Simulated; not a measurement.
# BaAg2In2, r2SCAN: a self-consistent calculation at fixed positions

Program: an electronic-structure code (development build), plane waves with its own PAW datasets. The cell is a known structure type with other elements put in, then strained and with its atoms displaced. It was generated, and needn't be a real material.

## Input

Lengths are in Å, energies in eV and positions fractional. Keys for the starting density, mixing and convergence are left out.

```yaml
crystal:
  lattice:
    - [0.011744, 4.875897, -0.006762]
    - [4.892133, 0.011744, -0.006434]
    - [2.459529, 2.451798, -5.81171]
  atoms:
    - { symbol: Ba, position: [0.022191, 0.024845, 0.963904] }
    - { symbol: Ag, position: [0.748932, 0.2272, 0.489805] }
    - { symbol: Ag, position: [0.23625, 0.737156, 0.512874] }
    - { symbol: In, position: [0.366552, 0.390233, 0.246752] }
    - { symbol: In, position: [0.644813, 0.63638, 0.733629] }
kpoints:
  mp_grid: { grid: [4, 4, 3], shift: [0.5, 0.5, 0.0] }
magnetization:
  spin_polarized: false
scf:
  occupations: { method: fermi_dirac, width: 0.0242 }
  lower_state_search: "off"
hamiltonian:
  pseudopotentials: { kind: paw }
  xc: r2scan
basis:
  ecutwfc: 500
```

## Result

- Free energy: -32397.5053 eV per cell, -6479.5011 eV per atom (its zero depends on the PAW datasets)
- Energy extrapolated to zero smearing: -32397.4989 eV per cell
- Valence electrons: 74
- k-points at the start of the run: 24
- Spin: not polarised

Electrons near each atom are the smooth valence density's integral over a sphere (radii in Å: Ba 1.40, Ag 1.40, In 1.40). The spheres may overlap, only waves up to 11 Å⁻¹ are summed, and the values aren't ionic charges.

| Atom | Electrons |
|---|---|
| Ba 1 | 7.34 |
| Ag 2 | 18.08 |
| Ag 3 | 18.09 |
| In 4 | 11.47 |
| In 5 | 11.54 |

Long-wave Fourier components of the smooth valence density, as its integral over the cell times exp(-iG·r), in electrons:

| h k l | d, Å | Re | Im |
|---|---|---|---|
| 0 0 1 | 5.805 | -27.7 | 1.85 |
| 0 1 1 | 4.512 | -10.8 | 0.36 |
| 0 1 0 | 4.504 | -7.49 | 0.39 |
| 1 0 1 | 4.500 | -7.89 | 0.16 |
| 1 0 0 | 4.491 | -5.73 | -0.29 |
| 1 1 1 | 3.462 | -6.22 | -5.43 |
| 1 -1 0 | 3.445 | -6.53 | 2.69 |
| 0 1 2 | 3.039 | 19.5 | 1.90 |
| 1 0 2 | 3.035 | 11.2 | 1.91 |
| 0 1 -1 | 3.031 | 15.2 | -2.76 |
| 1 0 -1 | 3.027 | 12.3 | -2.56 |
| 1 1 2 | 2.978 | 27.9 | 4.05 |
| 1 1 0 | 2.968 | 26.8 | 3.16 |
| 1 -1 1 | 2.963 | 29.1 | -0.97 |

This state isn't known to be the ground state.
